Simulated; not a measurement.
# Cs2NiF6Na, RPBE: a self-consistent calculation at fixed positions

Program: an electronic-structure code (development build), plane waves with its own PAW datasets. The cell is a known structure type with other elements put in, then strained and with its atoms displaced. It was generated, and needn't be a real material.

## Input

Lengths are in Å, energies in eV and positions fractional. Keys for the starting density, mixing and convergence are left out.

```yaml
crystal:
  lattice:
    - [0.024701, 4.299482, 4.327517]
    - [4.388789, 0.007236, 4.344981]
    - [4.360692, 4.28885, 0.035333]
  atoms:
    - { symbol: Cs, position: [0.251894, 0.234073, 0.255658] }
    - { symbol: Cs, position: [0.766486, 0.721394, 0.753217] }
    - { symbol: Ni, position: [0.996192, 0.990928, 0.000514] }
    - { symbol: F, position: [0.779465, 0.221515, 0.226636] }
    - { symbol: F, position: [0.222583, 0.776434, 0.236621] }
    - { symbol: F, position: [0.226193, 0.802025, 0.759996] }
    - { symbol: F, position: [0.774864, 0.21552, 0.774003] }
    - { symbol: F, position: [0.24197, 0.220198, 0.755638] }
    - { symbol: F, position: [0.771989, 0.784514, 0.216019] }
    - { symbol: Na, position: [0.497283, 0.513962, 0.501369] }
kpoints:
  mp_grid: { grid: [4, 4, 4], shift: [0.5, 0.0, 0.0] }
magnetization:
  spin_polarized: false
scf:
  occupations: { method: fermi_dirac }
  lower_state_search: "off"
hamiltonian:
  pseudopotentials: { kind: paw }
  xc: rpbe
basis:
  ecutwfc: 420
```

## Result

- Free energy: -23563.3109 eV per cell, -2356.3311 eV per atom (its zero depends on the PAW datasets)
- Energy extrapolated to zero smearing: -23563.2067 eV per cell
- Valence electrons: 87
- k-points at the start of the run: 32
- Spin: not polarised

Electrons near each atom are the smooth valence density's integral over a sphere (radii in Å: Cs 1.40, Ni 1.38, F 0.96, Na 1.40). The spheres may overlap, only waves up to 11 Å⁻¹ are summed, and the values aren't ionic charges.

| Atom | Electrons |
|---|---|
| Cs 1 | 6.78 |
| Cs 2 | 6.77 |
| Ni 3 | 18.07 |
| F 4 | 6.68 |
| F 5 | 6.69 |
| F 6 | 6.71 |
| F 7 | 6.70 |
| F 8 | 6.68 |
| F 9 | 6.71 |
| Na 10 | 8.28 |

Long-wave Fourier components of the smooth valence density, as the integral over the cell of the density times exp(-iG·r), in electrons:

| h k l | d, Å | Re | Im |
|---|---|---|---|
| 1 1 1 | 5.018 | 13.9 | 1.71 |
| 0 1 0 | 5.007 | 15.9 | 1.24 |
| 1 0 0 | 4.981 | 14.1 | 0.11 |
| 0 0 1 | 4.964 | 12.4 | 0.17 |
| 0 1 1 | 4.362 | 25.7 | 0.16 |
| 1 1 0 | 4.318 | 25.4 | -0.15 |
| 1 0 1 | 4.290 | 25.5 | 2.43 |
| 1 2 1 | 3.088 | 16.9 | 3.29 |
| 1 -1 0 | 3.060 | 16.7 | -1.67 |
| 1 1 2 | 3.058 | 15.8 | 2.36 |
| 1 0 -1 | 3.050 | 16.0 | 2.89 |
| 2 1 1 | 3.050 | 15.8 | 0.25 |
| 0 1 -1 | 3.037 | 16.0 | 0.51 |
| 1 2 2 | 2.633 | 3.34 | 3.40 |

This state isn't known to be the ground state. Spin polarisation was switched off, and a magnetic state may lie much lower.
